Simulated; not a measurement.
# In2HgAu4, PBEsol: a self-consistent calculation at fixed positions

Program: an electronic-structure code (development build), plane waves with its own PAW datasets. The cell is a known structure type with other elements put in, then strained and with its atoms displaced. It was generated, and needn't be a real material.

## Input

Lengths are in Å, energies in eV and positions fractional. Keys for the starting density, mixing and convergence are left out.

```yaml
crystal:
  lattice:
    - [-0.004593, 5.660757, 0.064038]
    - [5.710793, -0.004593, -0.045315]
    - [2.898408, 2.764055, -5.614813]
  atoms:
    - { symbol: In, position: [0.754806, 0.253062, 0.496423] }
    - { symbol: Hg, position: [0.999217, 0.994271, 0.998055] }
    - { symbol: Au, position: [0.363426, 0.406511, 0.739516] }
    - { symbol: Au, position: [0.592975, 0.08548, 0.277605] }
    - { symbol: Au, position: [0.910303, 0.865184, 0.726754] }
    - { symbol: Au, position: [0.132985, 0.635806, 0.275176] }
    - { symbol: In, position: [0.501534, 0.510713, 0.997109] }
kpoints:
  mp_grid: { grid: [4, 4, 3], shift: [0.5, 0.5, 0.0] }
magnetization:
  spin_polarized: false
scf:
  occupations: { method: fermi_dirac }
  lower_state_search: "off"
hamiltonian:
  pseudopotentials: { kind: paw }
  xc: pbesol
basis:
  ecutwfc: 420
```

## Result

- Free energy: -76743.6259 eV per cell, -10963.3751 eV per atom (its zero depends on the PAW datasets)
- Energy extrapolated to zero smearing: -76743.5901 eV per cell
- Valence electrons: 122
- k-points at the start of the run: 24
- Spin: not polarised

Electrons near each atom are the smooth valence density's integral over a sphere (radii in Å: In 1.40, Hg 1.40, Au 1.40). The spheres may overlap, only waves up to 11 Å⁻¹ are summed, and the values aren't ionic charges.

| Atom | Electrons |
|---|---|
| In 1 | 11.74 |
| Hg 2 | 18.90 |
| Au 3 | 17.93 |
| Au 4 | 17.90 |
| Au 5 | 17.97 |
| Au 6 | 17.95 |
| In 7 | 11.75 |

Long-wave Fourier components of the smooth valence density, as its integral over the cell times exp(-iG·r), in electrons:

| h k l | d, Å | Re | Im |
|---|---|---|---|
| 0 0 1 | 5.623 | 8.39 | 0.41 |
| 0 1 1 | 5.125 | 5.70 | 4.22 |
| 1 0 0 | 5.102 | 7.04 | 4.08 |
| 0 1 0 | 5.059 | 6.58 | -2.22 |
| 1 0 1 | 5.010 | 6.11 | -4.87 |
| 1 -1 0 | 4.022 | 14.1 | 0.42 |
| 1 1 1 | 4.017 | 14.1 | 1.57 |
| 1 -1 -1 | 3.315 | 30.8 | -49.6 |
| 1 1 0 | 3.276 | 29.0 | 48.3 |
| 1 1 2 | 3.261 | 27.1 | -48.3 |
| 1 -1 1 | 3.230 | 31.2 | 49.0 |
| 1 0 -1 | 3.158 | 3.82 | -11.9 |
| 0 1 2 | 3.157 | 6.48 | -11.6 |
| 0 1 -1 | 3.111 | 3.83 | 11.9 |

This state isn't known to be the ground state.
